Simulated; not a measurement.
# Ag2S4Fe2, r2SCAN: a self-consistent calculation at fixed positions

Program: an electronic-structure code (development build), plane waves with its own PAW datasets. The cell is strained, with displaced atoms. It was generated, and needn't be a real material.

## Input

Lengths are in Å, energies in eV and positions fractional. Keys for the starting density, mixing and convergence are left out.

```yaml
crystal:
  lattice:
    - [-0.120127, 5.568856, -0.125543]
    - [5.613885, -0.120127, -0.019296]
    - [2.764436, 2.838595, -5.050367]
  atoms:
    - { symbol: Ag, position: [0.009537, 0.998352, 0.994444] }
    - { symbol: Ag, position: [0.739302, 0.237507, 0.504087] }
    - { symbol: S, position: [0.379278, 0.421714, 0.746617] }
    - { symbol: S, position: [0.588838, 0.129431, 0.251736] }
    - { symbol: S, position: [0.880565, 0.836754, 0.751845] }
    - { symbol: S, position: [0.164331, 0.627798, 0.23876] }
    - { symbol: Fe, position: [0.498565, 0.503156, 0.002028] }
    - { symbol: Fe, position: [0.235629, 0.741718, 0.510697] }
kpoints:
  mp_grid: { grid: [4, 4, 4], shift: [0.5, 0.0, 0.0] }
magnetization:
  spin_polarized: true
scf:
  occupations: { method: fermi_dirac }
hamiltonian:
  pseudopotentials: { kind: paw }
  xc: r2scan
basis:
  ecutwfc: 500
```

## Result

- Free energy: -27806.1589 eV per cell, -3475.7699 eV per atom (its zero depends on the PAW datasets)
- Energy extrapolated to zero smearing: -27806.1551 eV per cell
- Valence electrons: 94
- k-points at the start of the run: 32
- Spin: collinear
- Total spin moment of the cell: about 0.0 μB

Electrons near each atom are the smooth valence density's integral over a sphere (radii in Å: Ag 1.40, S 1.32, Fe 1.40). The spheres may overlap, only waves up to 11 Å⁻¹ are summed, and the values aren't ionic charges. The spin moments are the program's own, from other spheres that don't overlap.

| Atom | Electrons | Spin moment, μB |
|---|---|---|
| Ag 1 | 18.16 | 0.00 |
| Ag 2 | 18.15 | 0.00 |
| S 3 | 5.56 | -0.01 |
| S 4 | 5.54 | 0.02 |
| S 5 | 5.64 | 0.00 |
| S 6 | 5.57 | -0.01 |
| Fe 7 | 15.83 | -3.26 |
| Fe 8 | 15.75 | 3.28 |

Long-wave Fourier components of the smooth valence density, as its integral over the cell times exp(-iG·r), in electrons:

| h k l | d, Å | Re | Im |
|---|---|---|---|
| 0 0 1 | 4.974 | 0.25 | 1.72 |
| 1 0 1 | 4.951 | 1.57 | -1.35 |
| 0 1 1 | 4.904 | -0.64 | 2.23 |
| 0 1 0 | 4.869 | 1.21 | -0.18 |
| 1 0 0 | 4.762 | 0.96 | -0.24 |
| 1 -1 0 | 4.037 | -0.09 | -1.13 |
| 1 1 1 | 3.867 | 0.24 | -2.86 |
| 1 -1 1 | 3.177 | 49.3 | 10.1 |
| 1 1 2 | 3.110 | 48.7 | -9.80 |
| 1 -1 -1 | 3.094 | 48.4 | -10.1 |
| 1 1 0 | 2.999 | 48.0 | 12.8 |
| 1 0 2 | 2.907 | 0.99 | 2.31 |
| 0 1 2 | 2.865 | 3.55 | -0.33 |
| 0 1 -1 | 2.844 | 2.13 | 2.07 |

This state isn't known to be the ground state.
